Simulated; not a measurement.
# Ag6As6Se12, LDA: a self-consistent calculation at fixed positions

Program: an electronic-structure code (development build), plane waves with its own PAW datasets. The cell is a slab in vacuum. It was generated, and needn't be a real material.

## Input

Lengths are in Å, energies in eV and positions fractional. Keys for the starting density, mixing and convergence are left out.

```yaml
crystal:
  lattice:
    - [3.888822, 0.0, 0.0]
    - [-0.088056, 7.090521, 0.0]
    - [0.0, 0.0, 34.66527154]
  atoms:
    - { symbol: Ag, position: [0.388774, 0.529317, 0.24520218] }
    - { symbol: Ag, position: [0.869549, 0.677588, 0.34043814] }
    - { symbol: Ag, position: [0.39048, 0.84233, 0.43314081] }
    - { symbol: Ag, position: [0.92323, 0.957183, 0.52663282] }
    - { symbol: Ag, position: [0.444233, 0.128426, 0.61348182] }
    - { symbol: Ag, position: [0.979295, 0.283009, 0.70495293] }
    - { symbol: As, position: [0.907309, 0.027123, 0.24725628] }
    - { symbol: As, position: [0.361202, 0.201696, 0.34427242] }
    - { symbol: As, position: [0.910931, 0.356427, 0.4348508] }
    - { symbol: As, position: [0.4056, 0.510953, 0.52156396] }
    - { symbol: As, position: [0.964207, 0.634396, 0.61536387] }
    - { symbol: As, position: [0.431144, 0.788572, 0.70683875] }
    - { symbol: Se, position: [0.401005, 0.904548, 0.29083699] }
    - { symbol: Se, position: [0.896887, 0.035182, 0.38550547] }
    - { symbol: Se, position: [0.434662, 0.171189, 0.47644457] }
    - { symbol: Se, position: [0.933085, 0.324177, 0.5721401] }
    - { symbol: Se, position: [0.427955, 0.479426, 0.66024556] }
    - { symbol: Se, position: [0.912411, 0.616739, 0.75220793] }
    - { symbol: Se, position: [0.857308, 0.301079, 0.29782412] }
    - { symbol: Se, position: [0.403152, 0.489307, 0.38642461] }
    - { symbol: Se, position: [0.925632, 0.616209, 0.47840283] }
    - { symbol: Se, position: [0.388439, 0.763551, 0.57433457] }
    - { symbol: Se, position: [0.91008, 0.92657, 0.6632505] }
    - { symbol: Se, position: [0.396299, 0.062679, 0.75479783] }
kpoints:
  mp_grid: { grid: [5, 3, 1], shift: [0.5, 0.0, 0.0] }
magnetization:
  spin_polarized: false
scf:
  occupations: { method: fermi_dirac }
  lower_state_search: "off"
hamiltonian:
  pseudopotentials: { kind: paw }
  xc: lda
efield:
  axis: 3
  dipole_correction: true
basis:
  ecutwfc: 420
```

## Result

- Free energy: -137984.6479 eV per cell, -5749.3603 eV per atom (its zero depends on the PAW datasets)
- Energy extrapolated to zero smearing: -137984.4379 eV per cell
- Valence electrons: 396
- k-points at the start of the run: 8
- Spin: not polarised

Electrons near each atom are the smooth valence density's integral over a sphere (radii in Å: Ag 1.40, As 1.40, Se 1.40). The spheres may overlap, only waves up to 11 Å⁻¹ are summed, and the values aren't ionic charges.

| Atom | Electrons |
|---|---|
| Ag 1 | 17.78 |
| Ag 2 | 17.87 |
| Ag 3 | 17.88 |
| Ag 4 | 17.87 |
| Ag 5 | 17.88 |
| Ag 6 | 17.85 |
| As 7 | 13.73 |
| As 8 | 13.94 |
| As 9 | 13.88 |
| As 10 | 13.83 |
| As 11 | 13.97 |
| As 12 | 13.83 |
| Se 13 | 14.87 |
| Se 14 | 14.93 |
| Se 15 | 14.88 |
| Se 16 | 14.89 |
| Se 17 | 14.94 |
| Se 18 | 14.71 |
| Se 19 | 14.94 |
| Se 20 | 14.99 |
| Se 21 | 15.12 |
| Se 22 | 15.09 |
| Se 23 | 14.97 |
| Se 24 | 14.71 |

Long-wave Fourier components of the smooth valence density, as its integral over the cell times exp(-iG·r), in electrons:

| h k l | d, Å | Re | Im |
|---|---|---|---|
| 0 0 1 | 34.665 | -226 | 1.21 |
| 0 0 2 | 17.333 | -35.0 | -2.36 |
| 0 0 3 | 11.555 | 67.2 | 0.47 |
| 0 0 4 | 8.666 | 30.3 | 2.98 |
| 0 1 0 | 7.090 | -1.18 | 4.05 |
| 0 1 1 | 6.947 | -4.70 | -0.97 |
| 0 1 -1 | 6.947 | 12.4 | -3.60 |
| 0 0 5 | 6.933 | -25.8 | -2.37 |
| 0 1 2 | 6.563 | -0.24 | 4.61 |
| 0 1 -2 | 6.563 | -13.5 | 0.31 |
| 0 1 3 | 6.043 | 3.28 | -7.22 |
| 0 1 -3 | 6.043 | 3.66 | -6.57 |
| 0 0 6 | 5.777 | -32.5 | -0.24 |
| 0 1 4 | 5.488 | 2.60 | -0.34 |

This state isn't known to be the ground state.
